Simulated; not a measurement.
# Nb2Se4Pb2, PBE +U: a self-consistent calculation at fixed positions

Program: an electronic-structure code (development build), plane waves with its own PAW datasets. The cell is a known structure type with other elements put in, at an estimated volume. It was generated, and needn't be a real material.

## Input

Lengths are in Å, energies in eV and positions fractional. Keys for the starting density, mixing and convergence are left out.

```yaml
crystal:
  lattice:
    - [3.48934549, 0.0, 0.0]
    - [-1.74467224, 3.02186414, 0.0]
    - [0.0, 0.0, 18.96824262]
  atoms:
    - { symbol: Nb, position: [0.3333, 0.6667, 0.25], spin: 1.0 }
    - { symbol: Nb, position: [0.3333, 0.6667, 0.75], spin: -1.0 }
    - { symbol: Se, position: [0.0, 0.0, 0.155] }
    - { symbol: Se, position: [0.0, 0.0, 0.655] }
    - { symbol: Se, position: [0.0, 0.0, 0.345] }
    - { symbol: Se, position: [0.0, 0.0, 0.845] }
    - { symbol: Pb, position: [0.0, 0.0, 0.0] }
    - { symbol: Pb, position: [0.0, 0.0, 0.5] }
kpoints:
  mp_grid: { grid: [6, 6, 1], shift: [0.0, 0.0, 0.5] }
magnetization:
  spin_polarized: true
scf:
  occupations: { method: gaussian, width: 0.1943 }
hamiltonian:
  pseudopotentials: { kind: paw }
  xc: pbe
  hubbard:
    projectors: all-electron-ortho-atomic
    sites:
      - { species: Nb, l: d, u_eff: 2.89 }
      - { species: Se, l: p, u_eff: 0.0 }
    v: [{ species: [Nb, Se], l: [d, p], v: 1.32, r_cut: 3.243 }]
basis:
  ecutwfc: 420
```

## Result

- Free energy: -54795.7283 eV per cell, -6849.4660 eV per atom (its zero depends on the PAW datasets)
- Energy extrapolated to zero smearing: -54795.7072 eV per cell
- Valence electrons: 118
- k-points at the start of the run: 13
- Spin: collinear
- Total spin moment of the cell: about 0.0 μB

Electrons near each atom are the smooth valence density's integral over a sphere (radii in Å: Nb 1.40, Se 1.40, Pb 1.40). The spheres may overlap, only waves up to 11 Å⁻¹ are summed, and the values aren't ionic charges. The spin moments are the program's own, from other spheres that don't overlap.

| Atom | Electrons | Spin moment, μB |
|---|---|---|
| Nb 1 | 11.18 | 0.21 |
| Nb 2 | 11.18 | -0.21 |
| Se 3 | 15.06 | -0.01 |
| Se 4 | 15.06 | 0.01 |
| Se 5 | 15.06 | -0.01 |
| Se 6 | 15.06 | 0.01 |
| Pb 7 | 11.92 | 0.00 |
| Pb 8 | 11.92 | 0.00 |

Long-wave Fourier components of the smooth valence density, as the integral over the cell of the density times exp(-iG·r), in electrons:

| h k l | d, Å | Re | Im |
|---|---|---|---|
| 0 0 2 | 9.484 | -20.7 | 0.00 |
| 0 0 4 | 4.742 | 1.10 | 0.00 |
| 0 0 6 | 3.161 | 42.6 | 0.00 |
| 0 1 0 | 3.022 | 51.8 | 11.8 |
| 1 0 0 | 3.022 | 51.8 | -11.8 |
| 1 -1 0 | 3.022 | 51.8 | 11.8 |
| 0 1 2 | 2.879 | 5.05 | -11.1 |
| 0 1 -2 | 2.879 | 5.05 | -11.1 |
| 1 0 2 | 2.879 | 5.05 | 11.1 |
| 1 0 -2 | 2.879 | 5.05 | 11.1 |
| 1 -1 2 | 2.879 | 5.05 | -11.1 |
| 1 -1 -2 | 2.879 | 5.05 | -11.1 |
| 0 1 4 | 2.548 | -21.3 | 9.44 |
| 0 1 -4 | 2.548 | -21.3 | 9.44 |

This state isn't known to be the ground state.
